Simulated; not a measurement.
# Hg5PbSc2, a composed functional: a self-consistent calculation at fixed positions

Program: an electronic-structure code (development build), plane waves with its own PAW datasets. The cell is a crystal's, with a point defect. It was generated, and needn't be a real material.

## Input

Lengths are in Å, energies in eV and positions fractional. Keys for the starting density, mixing and convergence are left out.

```yaml
crystal:
  lattice:
    - [6.537464, 0.086577, 0.055575]
    - [-3.193754, 5.538594, 0.026295]
    - [0.041552, 0.046693, 4.709634]
  atoms:
    - { symbol: Hg, position: [0.788723, 0.624136, 0.220657] }
    - { symbol: Hg, position: [0.154348, 0.827775, 0.772049] }
    - { symbol: Hg, position: [0.328185, 0.160534, 0.267878] }
    - { symbol: Pb, position: [0.156422, 0.357855, 0.725695] }
    - { symbol: Hg, position: [0.845167, 0.218859, 0.245012] }
    - { symbol: Hg, position: [0.668255, 0.832825, 0.736153] }
    - { symbol: Sc, position: [0.341046, 0.655596, 0.247132] }
    - { symbol: Sc, position: [0.67846, 0.354784, 0.741153] }
kpoints:
  mp_grid: { grid: [3, 3, 4], shift: [0.5, 0.0, 0.5] }
magnetization:
  spin_polarized: false
scf:
  occupations: { method: fermi_dirac }
  lower_state_search: "off"
hamiltonian:
  pseudopotentials: { kind: paw }
  xc: { exchange: { slater: 0.7, rpw86: 0.3 }, correlation: lda }
basis:
  ecutwfc: 420
```

## Result

- Free energy: -84292.3660 eV per cell, -10536.5458 eV per atom (its zero depends on the PAW datasets)
- Energy extrapolated to zero smearing: -84292.2967 eV per cell
- Valence electrons: 136
- k-points at the start of the run: 18
- Spin: not polarised

Electrons near each atom are the smooth valence density's integral over a sphere (radii in Å: Hg 1.40, Pb 1.40, Sc 1.40). The spheres may overlap, only waves up to 11 Å⁻¹ are summed, and the values aren't ionic charges.

| Atom | Electrons |
|---|---|
| Hg 1 | 18.77 |
| Hg 2 | 18.68 |
| Hg 3 | 18.68 |
| Pb 4 | 12.25 |
| Hg 5 | 18.75 |
| Hg 6 | 18.68 |
| Sc 7 | 9.55 |
| Sc 8 | 9.58 |

Long-wave Fourier components of the smooth valence density, as its integral over the cell times exp(-iG·r), in electrons:

| h k l | d, Å | Re | Im |
|---|---|---|---|
| 1 0 0 | 5.705 | 4.50 | 7.68 |
| 0 1 0 | 5.580 | -0.79 | 2.31 |
| 1 -1 0 | 5.575 | 1.90 | -6.91 |
| 0 0 1 | 4.708 | 0.57 | -5.69 |
| 1 0 1 | 3.676 | 9.69 | 4.28 |
| 0 1 1 | 3.633 | -23.8 | 12.4 |
| 1 -1 1 | 3.606 | -10.8 | -5.39 |
| 1 -1 -1 | 3.589 | 7.56 | -2.92 |
| 1 0 -1 | 3.588 | -4.13 | 0.33 |
| 0 1 -1 | 3.565 | 21.1 | -2.57 |
| 1 1 0 | 3.270 | -7.35 | -12.1 |
| 2 -1 0 | 3.268 | -19.1 | 0.86 |
| 1 -2 0 | 3.197 | -5.09 | -7.70 |
| 2 0 0 | 2.853 | -41.1 | -0.51 |

This state isn't known to be the ground state.
